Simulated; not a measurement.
# Cl6Cr2Cs2, a composed functional: a self-consistent calculation at fixed positions

Program: an electronic-structure code (development build), plane waves with its own PAW datasets. The cell is a known structure type with other elements put in, at an estimated volume. It was generated, and needn't be a real material.

## Input

Lengths are in Å, energies in eV and positions fractional. Keys for the starting density, mixing and convergence are left out.

```yaml
crystal:
  lattice:
    - [3.632898, 6.292363, 0.0]
    - [-3.632898, 6.292363, 0.0]
    - [0.0, 0.0, 6.22974]
  atoms:
    - { symbol: Cl, position: [0.1614, 0.6772, 0.2715] }
    - { symbol: Cl, position: [0.3228, 0.8386, 0.7715] }
    - { symbol: Cl, position: [0.1614, 0.1614, 0.2715] }
    - { symbol: Cl, position: [0.8386, 0.3228, 0.7715] }
    - { symbol: Cl, position: [0.6772, 0.1614, 0.2715] }
    - { symbol: Cl, position: [0.8386, 0.8386, 0.7715] }
    - { symbol: Cr, position: [0.0, 0.0, 0.9954] }
    - { symbol: Cr, position: [0.0, 0.0, 0.4954] }
    - { symbol: Cs, position: [0.3333, 0.3334, 0.75] }
    - { symbol: Cs, position: [0.6666, 0.6667, 0.25] }
kpoints:
  mp_grid: { grid: [3, 3, 3], shift: [0.0, 0.0, 0.5] }
magnetization:
  spin_polarized: false
scf:
  occupations: { method: fermi_dirac }
  lower_state_search: "off"
hamiltonian:
  pseudopotentials: { kind: paw }
  xc: { exchange: { b88: 0.47, rpw86: 0.53 }, correlation: lda }
basis:
  ecutwfc: 420
```

## Result

- Free energy: -25043.2132 eV per cell, -2504.3213 eV per atom (its zero depends on the PAW datasets)
- Energy extrapolated to zero smearing: -25042.9364 eV per cell
- Valence electrons: 88
- k-points at the start of the run: 10
- Spin: not polarised

Electrons near each atom are the smooth valence density's integral over a sphere (radii in Å: Cl 1.28, Cr 1.40, Cs 1.40). The spheres may overlap, only waves up to 11 Å⁻¹ are summed, and the values aren't ionic charges.

| Atom | Electrons |
|---|---|
| Cl 1 | 6.25 |
| Cl 2 | 6.25 |
| Cl 3 | 6.25 |
| Cl 4 | 6.25 |
| Cl 5 | 6.25 |
| Cl 6 | 6.25 |
| Cr 7 | 12.98 |
| Cr 8 | 12.98 |
| Cs 9 | 6.68 |
| Cs 10 | 6.68 |

Long-wave Fourier components of the smooth valence density, as its integral over the cell times exp(-iG·r), in electrons:

| h k l | d, Å | Re | Im |
|---|---|---|---|
| 0 1 0 | 6.292 | 25.7 | 0.00 |
| 1 0 0 | 6.292 | 25.7 | 0.00 |
| 1 1 0 | 6.292 | 25.7 | 0.00 |
| 0 1 1 | 4.427 | 0.79 | 1.13 |
| 0 1 -1 | 4.427 | -0.79 | 1.13 |
| 1 0 1 | 4.427 | 0.79 | 1.13 |
| 1 0 -1 | 4.427 | -0.79 | 1.13 |
| 1 1 1 | 4.427 | -0.80 | -1.13 |
| 1 1 -1 | 4.427 | 0.80 | -1.13 |
| 1 -1 0 | 3.633 | 20.2 | 0.01 |
| 1 2 0 | 3.633 | 20.2 | 0.00 |
| 2 1 0 | 3.633 | 20.2 | 0.00 |
| 0 2 0 | 3.146 | 4.71 | 0.00 |
| 2 0 0 | 3.146 | 4.71 | 0.00 |

This state isn't known to be the ground state.
